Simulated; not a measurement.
# NiDySb, a composed functional: a self-consistent calculation at fixed positions

Program: an electronic-structure code (development build), plane waves with its own PAW datasets. The cell is a known structure type with other elements put in, at an estimated volume. It was generated, and needn't be a real material.

## Input

Lengths are in Å, energies in eV and positions fractional. Keys for the starting density, mixing and convergence are left out.

```yaml
crystal:
  lattice:
    - [0.0, 3.143185, 3.143185]
    - [3.143185, 0.0, 3.143185]
    - [3.143185, 3.143185, 0.0]
  atoms:
    - { symbol: Ni, position: [0.0, 0.0, 0.0] }
    - { symbol: Dy, position: [0.25, 0.25, 0.25] }
    - { symbol: Sb, position: [0.75, 0.75, 0.75] }
kpoints:
  mp_grid: { grid: [5, 5, 5], shift: [0.0, 0.0, 0.0] }
magnetization:
  spin_polarized: false
scf:
  occupations: { method: fermi_dirac }
  lower_state_search: "off"
hamiltonian:
  pseudopotentials: { kind: paw }
  xc: { exchange: { slater: 0.41, b88: 0.59 }, correlation: pbe }
basis:
  ecutwfc: 420
```

## Result

- Free energy: -22720.0480 eV per cell, -7573.3493 eV per atom (its zero depends on the PAW datasets)
- Energy extrapolated to zero smearing: -22719.6471 eV per cell
- Valence electrons: 53
- k-points at the start of the run: 10
- Spin: not polarised

Electrons near each atom are the smooth valence density's integral over a sphere (radii in Å: Ni 1.38, Dy 1.40, Sb 1.40). The spheres may overlap, only waves up to 11 Å⁻¹ are summed, and the values aren't ionic charges.

| Atom | Electrons |
|---|---|
| Ni 1 | 17.80 |
| Dy 2 | 18.06 |
| Sb 3 | 13.29 |

Long-wave Fourier components of the smooth valence density, as its integral over the cell times exp(-iG·r), in electrons:

| h k l | d, Å | Re | Im |
|---|---|---|---|
| 0 0 1 | 3.629 | 14.8 | -4.04 |
| 0 1 0 | 3.629 | 14.8 | -4.04 |
| 1 0 0 | 3.629 | 14.8 | -4.04 |
| 1 1 1 | 3.629 | 14.8 | 4.04 |
| 0 1 1 | 3.143 | -8.35 | 0.00 |
| 1 0 1 | 3.143 | -8.35 | 0.00 |
| 1 1 0 | 3.143 | -8.35 | 0.00 |
| 0 1 -1 | 2.223 | 27.7 | 0.00 |
| 1 0 -1 | 2.223 | 27.7 | 0.00 |
| 1 1 2 | 2.223 | 27.7 | 0.00 |
| 1 2 1 | 2.223 | 27.7 | 0.00 |
| 1 -1 0 | 2.223 | 27.7 | 0.00 |
| 2 1 1 | 2.223 | 27.7 | 0.00 |
| 0 1 2 | 1.895 | 9.91 | 2.62 |

This state isn't known to be the ground state.
